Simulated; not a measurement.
# Tl2Ti2P2S10, r2SCAN: a self-consistent calculation at fixed positions

Program: an electronic-structure code (development build), plane waves with its own PAW datasets. The cell is strained, with displaced atoms. It was generated, and needn't be a real material.

## Input

Lengths are in Å, energies in eV and positions fractional. Keys for the starting density, mixing and convergence are left out.

```yaml
crystal:
  lattice:
    - [6.100786, -0.036043, 0.085222]
    - [-0.272496, 7.042262, -0.140933]
    - [-1.040211, -2.724428, 8.507242]
  atoms:
    - { symbol: Tl, position: [0.290027, 0.301677, 0.543805] }
    - { symbol: Tl, position: [0.69521, 0.673839, 0.447113] }
    - { symbol: Ti, position: [0.532738, 0.237734, 0.003968] }
    - { symbol: Ti, position: [0.497135, 0.719613, 0.998405] }
    - { symbol: P, position: [0.715629, 0.041216, 0.250118] }
    - { symbol: P, position: [0.266059, 0.860426, 0.70346] }
    - { symbol: S, position: [0.315677, 0.098014, 0.164956] }
    - { symbol: S, position: [0.554872, 0.949531, 0.797572] }
    - { symbol: S, position: [0.359611, 0.536717, 0.143522] }
    - { symbol: S, position: [0.655986, 0.460491, 0.870635] }
    - { symbol: S, position: [0.82319, 0.294529, 0.162484] }
    - { symbol: S, position: [0.115821, 0.689994, 0.809941] }
    - { symbol: S, position: [0.089534, 0.120492, 0.808282] }
    - { symbol: S, position: [0.834182, 0.82644, 0.187273] }
    - { symbol: S, position: [0.76876, 0.179835, 0.506713] }
    - { symbol: S, position: [0.229703, 0.811726, 0.478802] }
kpoints:
  mp_grid: { grid: [3, 3, 2], shift: [0.0, 0.5, 0.5] }
magnetization:
  spin_polarized: false
scf:
  occupations: { method: fermi_dirac }
  lower_state_search: "off"
hamiltonian:
  pseudopotentials: { kind: paw }
  xc: r2scan
basis:
  ecutwfc: 500
```

## Result

- Free energy: -38509.0444 eV per cell, -2406.8153 eV per atom (its zero depends on the PAW datasets)
- Energy extrapolated to zero smearing: -38509.0273 eV per cell
- Valence electrons: 120
- k-points at the start of the run: 9
- Spin: not polarised

Electrons near each atom are the smooth valence density's integral over a sphere (radii in Å: Tl 1.40, Ti 1.40, P 1.39, S 1.32). The spheres may overlap, only waves up to 11 Å⁻¹ are summed, and the values aren't ionic charges.

| Atom | Electrons |
|---|---|
| Tl 1 | 11.14 |
| Tl 2 | 11.16 |
| Ti 3 | 11.32 |
| Ti 4 | 11.05 |
| P 5 | 5.68 |
| P 6 | 6.09 |
| S 7 | 5.18 |
| S 8 | 5.81 |
| S 9 | 5.35 |
| S 10 | 5.44 |
| S 11 | 5.48 |
| S 12 | 5.46 |
| S 13 | 5.29 |
| S 14 | 5.98 |
| S 15 | 5.24 |
| S 16 | 5.55 |

Long-wave Fourier components of the smooth valence density, as its integral over the cell times exp(-iG·r), in electrons:

| h k l | d, Å | Re | Im |
|---|---|---|---|
| 0 0 1 | 8.466 | 7.76 | -0.68 |
| 0 1 0 | 6.663 | 2.35 | 0.54 |
| 0 1 -1 | 6.324 | 0.74 | -3.00 |
| 1 0 0 | 6.050 | -26.5 | 1.53 |
| 1 0 -1 | 5.232 | -29.2 | 1.49 |
| 1 -1 0 | 4.672 | 8.28 | -1.46 |
| 1 0 1 | 4.662 | -2.82 | 5.15 |
| 0 1 1 | 4.567 | 0.02 | -0.28 |
| 1 1 -1 | 4.401 | 6.64 | -1.33 |
| 1 -1 1 | 4.343 | -5.51 | -5.83 |
| 1 1 0 | 4.308 | 1.02 | -2.16 |
| 0 1 -2 | 4.249 | -0.66 | -1.69 |
| 0 0 2 | 4.233 | 19.0 | -2.29 |
| 1 -1 -1 | 3.878 | -12.9 | 3.89 |

This state isn't known to be the ground state.
